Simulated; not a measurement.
# TiS3, HSE06: a self-consistent calculation at fixed positions

Program: an electronic-structure code (development build), plane waves with its own PAW datasets. The cell is a known structure type with other elements put in, then strained and with its atoms displaced. It was generated, and needn't be a real material.

## Input

Lengths are in Å, energies in eV and positions fractional. Keys for the starting density, mixing and convergence are left out.

```yaml
crystal:
  lattice:
    - [1.734166, -2.992973, 0.004107]
    - [-1.731129, 0.99003, 6.818119]
    - [-1.726784, -2.988711, 0.003815]
  atoms:
    - { symbol: Ti, position: [0.062652, 0.979882, 0.914291], spin: 1.0 }
    - { symbol: S, position: [0.863674, 0.509278, 0.447599] }
    - { symbol: S, position: [0.546638, 0.823343, 0.713961] }
    - { symbol: S, position: [0.505106, 0.176834, 0.265481] }
kpoints:
  mp_grid: { grid: [6, 3, 6], shift: [0, 0, 0] }
magnetization:
  spin_polarized: true
scf:
  occupations: { method: fermi_dirac }
hamiltonian:
  pseudopotentials: { kind: paw }
  xc: hse06
basis:
  ecutwfc: 420
```

## Result

- Free energy: -5206.9579 eV per cell, -1301.7395 eV per atom (its zero depends on the PAW datasets)
- Energy extrapolated to zero smearing: -5206.9347 eV per cell
- Valence electrons: 30
- k-points at the start of the run: 56
- Spin: collinear
- Total spin moment of the cell: about 1.7 μB

Electrons near each atom are the smooth valence density's integral over a sphere (radii in Å: Ti 1.40, S 1.32). The spheres may overlap, only waves up to 11 Å⁻¹ are summed, and the values aren't ionic charges. The spin moments are the program's own, from other spheres that don't overlap.

| Atom | Electrons | Spin moment, μB |
|---|---|---|
| Ti 1 | 11.59 | 0.11 |
| S 2 | 4.88 | 1.07 |
| S 3 | 5.72 | 0.04 |
| S 4 | 5.47 | 0.04 |

Long-wave Fourier components of the smooth valence density, as its integral over the cell times exp(-iG·r), in electrons:

| h k l | d, Å | Re | Im |
|---|---|---|---|
| 0 1 0 | 6.820 | 9.95 | 1.60 |
| 0 2 0 | 3.410 | 7.09 | 1.62 |
| 1 -1 0 | 2.966 | 3.02 | -5.20 |
| 1 0 1 | 2.961 | 6.30 | -1.21 |
| 0 0 1 | 2.960 | 2.96 | 2.89 |
| 1 0 0 | 2.879 | 3.15 | -0.22 |
| 0 1 1 | 2.873 | 3.07 | 4.71 |
| 1 -1 1 | 2.869 | 3.46 | 2.68 |
| 1 -2 0 | 2.585 | 8.66 | -2.67 |
| 1 1 1 | 2.585 | 10.4 | 2.99 |
| 0 1 -1 | 2.582 | 10.5 | -3.46 |
| 1 1 0 | 2.421 | 2.72 | -2.42 |
| 0 2 1 | 2.417 | 0.21 | 3.83 |
| 1 -2 1 | 2.412 | 2.77 | -1.77 |

This state isn't known to be the ground state. A hybrid can settle in a wrong state on a partly filled d or f shell, so these values are doubtful.
